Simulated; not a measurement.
# Bi4Fe4O12, PBE +U: a self-consistent calculation at fixed positions

Program: an electronic-structure code (development build), plane waves with its own PAW datasets. The cell matches entry 1001090 of the Crystallography Open Database, at 0.993 times its volume per atom.

## Input

Lengths are in Å, energies in eV and positions fractional. Keys for the starting density, mixing and convergence are left out.

```yaml
crystal:
  lattice:
    - [2.78758064, -1.60940925, 9.22408019]
    - [-2.78758064, 1.60940925, 4.6120401]
    - [2.78758064, 4.82822776, 0.0]
  atoms:
    - { symbol: Bi, position: [0.0, 0.0, 0.0], spin: 0.0 }
    - { symbol: Bi, position: [0.5, 0.0, 0.5], spin: 0.0 }
    - { symbol: Bi, position: [0.0, 0.5, 0.5], spin: 0.0 }
    - { symbol: Bi, position: [0.5, 0.5, 0.0], spin: 0.0 }
    - { symbol: Fe, position: [0.2212, 0.2212, 0.0], spin: 4.0 }
    - { symbol: Fe, position: [0.7212, 0.2212, 0.5], spin: -4.0 }
    - { symbol: Fe, position: [0.2212, 0.7212, 0.5], spin: 4.0 }
    - { symbol: Fe, position: [0.7212, 0.7212, 0.0], spin: -4.0 }
    - { symbol: O, position: [0.1698, 0.5233, 0.2275], spin: 0.0 }
    - { symbol: O, position: [0.6698, 0.5233, 0.7275], spin: 0.0 }
    - { symbol: O, position: [0.2328, 0.3973, 0.7095], spin: 0.0 }
    - { symbol: O, position: [0.7328, 0.3973, 0.2095], spin: 0.0 }
    - { symbol: O, position: [0.4603, 0.9423, 0.063], spin: 0.0 }
    - { symbol: O, position: [0.9603, 0.9423, 0.563], spin: 0.0 }
    - { symbol: O, position: [0.1698, 0.0233, 0.2725], spin: 0.0 }
    - { symbol: O, position: [0.6698, 0.0233, 0.7725], spin: 0.0 }
    - { symbol: O, position: [0.2328, 0.8973, 0.7905], spin: 0.0 }
    - { symbol: O, position: [0.7328, 0.8973, 0.2905], spin: 0.0 }
    - { symbol: O, position: [0.4603, 0.4423, 0.437], spin: 0.0 }
    - { symbol: O, position: [0.9603, 0.4423, 0.937], spin: 0.0 }
kpoints:
  mp_grid: { grid: [3, 4, 3], shift: [0.0, 0.0, 0.5] }
magnetization:
  spin_polarized: true
scf:
  occupations: { method: fermi_dirac }
hamiltonian:
  pseudopotentials: { kind: paw }
  xc: pbe
  hubbard:
    projectors: all-electron-ortho-atomic
    sites: [{ species: Fe, l: d, u_eff: 5.84 }]
basis:
  ecutwfc: 420
```

## Result

- Free energy: -74302.4758 eV per cell, -3715.1238 eV per atom (its zero depends on the PAW datasets)
- Energy extrapolated to zero smearing: -74302.4758 eV per cell
- Valence electrons: 196
- k-points at the start of the run: 19 (the crystal's symmetry wasn't imposed)
- Spin: collinear
- Total spin moment of the cell: about 0.0 μB

Electrons near each atom are the smooth valence density's integral over a sphere (radii in Å: Bi 1.40, Fe 1.40, O 0.95). The spheres may overlap, only waves up to 11 Å⁻¹ are summed, and the values aren't ionic charges. The spin moments are the program's own, from other spheres that don't overlap.

| Atom | Electrons | Spin moment, μB |
|---|---|---|
| Bi 1 | 12.63 | 0.00 |
| Bi 2 | 12.63 | 0.00 |
| Bi 3 | 12.63 | 0.00 |
| Bi 4 | 12.63 | 0.00 |
| Fe 5 | 15.86 | -3.85 |
| Fe 6 | 15.86 | -3.85 |
| Fe 7 | 15.86 | 3.85 |
| Fe 8 | 15.86 | 3.85 |
| O 9 | 5.70 | -0.04 |
| O 10 | 5.70 | -0.04 |
| O 11 | 5.70 | -0.04 |
| O 12 | 5.70 | -0.04 |
| O 13 | 5.70 | -0.04 |
| O 14 | 5.70 | -0.04 |
| O 15 | 5.70 | 0.04 |
| O 16 | 5.70 | 0.04 |
| O 17 | 5.70 | 0.04 |
| O 18 | 5.70 | 0.04 |
| O 19 | 5.70 | 0.04 |
| O 20 | 5.70 | 0.04 |

Long-wave Fourier components of the smooth valence density, as its integral over the cell times exp(-iG·r), in electrons:

| h k l | d, Å | Re | Im |
|---|---|---|---|
| 1 1 -1 | 3.959 | -20.7 | -29.8 |
| 2 0 0 | 3.959 | -20.7 | -29.8 |
| 1 1 1 | 3.959 | -20.7 | -29.8 |
| 2 2 0 | 2.812 | 53.1 | 16.4 |
| 3 1 1 | 2.812 | 53.1 | 16.4 |
| 3 1 -1 | 2.812 | 53.1 | 16.4 |
| 1 -1 1 | 2.788 | 52.2 | 0.00 |
| 0 0 2 | 2.788 | 52.2 | 0.00 |
| 1 -1 -1 | 2.788 | 52.2 | 0.00 |
| 1 2 -1 | 2.386 | 16.9 | -14.4 |
| 3 0 1 | 2.386 | -16.9 | 14.4 |
| 2 1 2 | 2.386 | 16.9 | -14.4 |
| 2 1 -2 | 2.386 | -16.9 | 14.4 |
| 1 2 1 | 2.386 | -16.9 | 14.4 |

This state isn't known to be the ground state.
